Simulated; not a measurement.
# Sc4P4Mg2, r2SCAN: a self-consistent calculation at fixed positions

Program: an electronic-structure code (development build), plane waves with its own PAW datasets. The cell is a known structure type with other elements put in, at an estimated volume. It was generated, and needn't be a real material.

## Input

Lengths are in Å, energies in eV and positions fractional. Keys for the starting density, mixing and convergence are left out.

```yaml
crystal:
  lattice:
    - [7.195881, 0.0, 0.0]
    - [0.0, 7.195881, 0.0]
    - [0.0, 0.0, 3.937492]
  atoms:
    - { symbol: Sc, position: [0.17314, 0.67314, 0.5] }
    - { symbol: Sc, position: [0.32686, 0.17314, 0.5] }
    - { symbol: Sc, position: [0.82686, 0.32686, 0.5] }
    - { symbol: Sc, position: [0.67314, 0.82686, 0.5] }
    - { symbol: P, position: [0.37478, 0.87478, 0.0] }
    - { symbol: P, position: [0.12522, 0.37478, 0.0] }
    - { symbol: P, position: [0.62522, 0.12522, 0.0] }
    - { symbol: P, position: [0.87478, 0.62522, 0.0] }
    - { symbol: Mg, position: [0.0, 0.0, 0.0] }
    - { symbol: Mg, position: [0.5, 0.5, 0.0] }
kpoints:
  mp_grid: { grid: [3, 3, 5], shift: [0.5, 0.5, 0.5] }
magnetization:
  spin_polarized: false
scf:
  occupations: { method: fermi_dirac }
  lower_state_search: "off"
hamiltonian:
  pseudopotentials: { kind: paw }
  xc: r2scan
basis:
  ecutwfc: 500
```

## Result

- Free energy: -15461.6430 eV per cell, -1546.1643 eV per atom (its zero depends on the PAW datasets)
- Energy extrapolated to zero smearing: -15461.5864 eV per cell
- Valence electrons: 84
- k-points at the start of the run: 9
- Spin: not polarised

Electrons near each atom are the smooth valence density's integral over a sphere (radii in Å: Sc 1.40, P 1.39, Mg 1.40). The spheres may overlap, only waves up to 11 Å⁻¹ are summed, and the values aren't ionic charges.

| Atom | Electrons |
|---|---|
| Sc 1 | 9.37 |
| Sc 2 | 9.37 |
| Sc 3 | 9.37 |
| Sc 4 | 9.37 |
| P 5 | 4.53 |
| P 6 | 4.53 |
| P 7 | 4.53 |
| P 8 | 4.53 |
| Mg 9 | 8.85 |
| Mg 10 | 8.85 |

Long-wave Fourier components of the smooth valence density, as its integral over the cell times exp(-iG·r), in electrons:

| h k l | d, Å | Re | Im |
|---|---|---|---|
| 1 1 0 | 5.088 | 2.56 | 0.00 |
| 1 -1 0 | 5.088 | 2.56 | 0.00 |
| 0 0 1 | 3.938 | -3.37 | 0.00 |
| 0 2 0 | 3.598 | -1.30 | 0.00 |
| 2 0 0 | 3.598 | -1.30 | 0.00 |
| 1 2 0 | 3.218 | -13.4 | 0.00 |
| 1 -2 0 | 3.218 | 13.4 | 0.00 |
| 2 1 0 | 3.218 | 13.4 | 0.00 |
| 2 -1 0 | 3.218 | -13.4 | 0.00 |
| 1 1 1 | 3.114 | 16.0 | 0.00 |
| 1 1 -1 | 3.114 | 16.0 | 0.00 |
| 1 -1 1 | 3.114 | 16.0 | 0.00 |
| 1 -1 -1 | 3.114 | 16.0 | 0.00 |
| 0 2 1 | 2.656 | 25.8 | 0.00 |

This state isn't known to be the ground state.
